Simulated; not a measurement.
# CF2H2, BLYP: a self-consistent calculation at fixed positions

Program: an electronic-structure code (development build), plane waves with its own PAW datasets. The system is an isolated atom, molecule or cluster in a periodic box.

## Input

Lengths are in Å, energies in eV and positions fractional. Keys for the starting density, mixing and convergence are left out.

```yaml
crystal:
  lattice:
    - [12.710761, 0.0, 0.0]
    - [0.0, 12.754781, 0.0]
    - [0.0, 0.0, 12.721224]
  atoms:
    - { symbol: C, position: [0.469770282, 0.46357053, 0.506718292] }
    - { symbol: F, position: [0.475381098, 0.570467654, 0.520031561] }
    - { symbol: H, position: [0.431181154, 0.429532346, 0.56933458] }
    - { symbol: F, position: [0.568980074, 0.43410157, 0.5053141] }
    - { symbol: H, position: [0.431019926, 0.443642587, 0.43066542] }
kpoints:
  mp_grid: { grid: [1, 1, 1], shift: [0.0, 0.0, 0.0] }
magnetization:
  spin_polarized: false
scf:
  occupations: { method: fermi_dirac }
  lower_state_search: "off"
hamiltonian:
  pseudopotentials: { kind: paw }
  xc: blyp
basis:
  ecutwfc: 420
```

## Result

- Free energy: -1904.2855 eV per cell, -380.8571 eV per atom (its zero depends on the PAW datasets)
- Energy extrapolated to zero smearing: -1904.2855 eV per cell
- Valence electrons: 20
- k-points at the start of the run: 1
- Spin: not polarised

Electrons near each atom are the smooth valence density's integral over a sphere (radii in Å: C 1.06, F 0.96, H 0.66). The spheres may overlap, only waves up to 11 Å⁻¹ are summed, and the values aren't ionic charges.

| Atom | Electrons |
|---|---|
| C 1 | 5.35 |
| F 2 | 6.82 |
| H 3 | 0.98 |
| F 4 | 6.88 |
| H 5 | 0.87 |

Long-wave Fourier components of the smooth valence density, as its integral over the cell times exp(-iG·r), in electrons:

| h k l | d, Å | Re | Im |
|---|---|---|---|
| 0 1 0 | 12.755 | -18.1 | -1.33 |
| 0 0 1 | 12.721 | -19.4 | 1.27 |
| 1 0 0 | 12.711 | -18.6 | 0.42 |
| 0 1 1 | 9.007 | 17.3 | 0.12 |
| 0 1 -1 | 9.007 | 17.7 | 2.38 |
| 1 1 0 | 9.003 | 18.0 | 0.64 |
| 1 -1 0 | 9.003 | 15.6 | -1.35 |
| 1 0 1 | 8.992 | 18.1 | -1.71 |
| 1 0 -1 | 8.992 | 18.0 | 0.72 |
| 1 1 1 | 7.349 | -17.3 | 0.66 |
| 1 1 -1 | 7.349 | -17.7 | -1.66 |
| 1 -1 1 | 7.349 | -15.4 | 2.36 |
| 1 -1 -1 | 7.349 | -14.8 | 0.36 |
| 0 2 0 | 6.377 | 12.9 | 2.40 |

This state isn't known to be the ground state.
